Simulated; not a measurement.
# Yb4Cu4S8, a composed functional: a self-consistent calculation at fixed positions

Program: an electronic-structure code (development build), plane waves with its own PAW datasets. The cell is a slab in vacuum. It was generated, and needn't be a real material.

## Input

Lengths are in Å, energies in eV and positions fractional. Keys for the starting density, mixing and convergence are left out.

```yaml
crystal:
  lattice:
    - [3.937422, 0.0, 0.0]
    - [-0.440304, -12.676568, 0.0]
    - [0.0, 0.0, 18.932769]
  atoms:
    - { symbol: Yb, position: [0.19744, 0.141669, 0.153106] }
    - { symbol: Yb, position: [0.72026, 0.377633, 0.312565] }
    - { symbol: Yb, position: [0.172383, 0.634061, 0.308158] }
    - { symbol: Yb, position: [0.751296, 0.876451, 0.143918] }
    - { symbol: Cu, position: [0.251377, 0.451476, 0.112504] }
    - { symbol: Cu, position: [0.656571, 0.06161, 0.268977] }
    - { symbol: Cu, position: [0.240666, 0.945404, 0.018502] }
    - { symbol: Cu, position: [0.679975, 0.581207, 0.168607] }
    - { symbol: S, position: [0.303002, 0.308055, 0.058451] }
    - { symbol: S, position: [0.679703, 0.232129, 0.222216] }
    - { symbol: S, position: [0.294633, 0.792919, 0.080523] }
    - { symbol: S, position: [0.720761, 0.698645, 0.231366] }
    - { symbol: S, position: [0.188261, 0.475937, 0.235135] }
    - { symbol: S, position: [0.709426, 0.0438, 0.064376] }
    - { symbol: S, position: [0.240458, 0.97646, 0.221781] }
    - { symbol: S, position: [0.762952, 0.540803, 0.052588] }
kpoints:
  mp_grid: { grid: [5, 2, 1], shift: [0.0, 0.5, 0.0] }
magnetization:
  spin_polarized: false
scf:
  occupations: { method: fermi_dirac }
  lower_state_search: "off"
hamiltonian:
  pseudopotentials: { kind: paw }
  xc:
    exchange: { pbe: { weight: 1.0, kappa: 0.665, mu: 0.2423 } }
    correlation: pbe
basis:
  ecutwfc: 420
```

## Result

- Free energy: -89053.4115 eV per cell, -5565.8382 eV per atom (its zero depends on the PAW datasets)
- Energy extrapolated to zero smearing: -89053.0464 eV per cell
- Valence electrons: 220
- k-points at the start of the run: 5
- Spin: not polarised

Electrons near each atom are the smooth valence density's integral over a sphere (radii in Å: Yb 1.40, Cu 1.40, S 1.32). The spheres may overlap, only waves up to 11 Å⁻¹ are summed, and the values aren't ionic charges.

| Atom | Electrons |
|---|---|
| Yb 1 | 22.15 |
| Yb 2 | 22.11 |
| Yb 3 | 22.24 |
| Yb 4 | 22.22 |
| Cu 5 | 18.66 |
| Cu 6 | 18.54 |
| Cu 7 | 18.32 |
| Cu 8 | 19.04 |
| S 9 | 5.18 |
| S 10 | 5.48 |
| S 11 | 5.40 |
| S 12 | 5.87 |
| S 13 | 5.50 |
| S 14 | 5.35 |
| S 15 | 5.55 |
| S 16 | 5.07 |

Long-wave Fourier components of the smooth valence density, as its integral over the cell times exp(-iG·r), in electrons:

| h k l | d, Å | Re | Im |
|---|---|---|---|
| 0 0 1 | 18.933 | 75.9 | -164 |
| 0 1 0 | 12.677 | -1.92 | 1.91 |
| 0 1 1 | 10.534 | 21.4 | 18.4 |
| 0 1 -1 | 10.534 | 26.0 | -5.62 |
| 0 0 2 | 9.466 | -59.1 | -68.2 |
| 0 1 2 | 7.585 | 23.9 | -13.2 |
| 0 1 -2 | 7.585 | 15.3 | 27.5 |
| 0 2 0 | 6.338 | 45.5 | -5.91 |
| 0 0 3 | 6.311 | -6.61 | 0.05 |
| 0 2 1 | 6.010 | 7.72 | -12.9 |
| 0 2 -1 | 6.010 | 44.6 | 40.9 |
| 0 1 3 | 5.649 | -6.19 | -1.14 |
| 0 1 -3 | 5.649 | -14.7 | -0.07 |
| 0 2 2 | 5.267 | 5.24 | 16.9 |

This state isn't known to be the ground state.
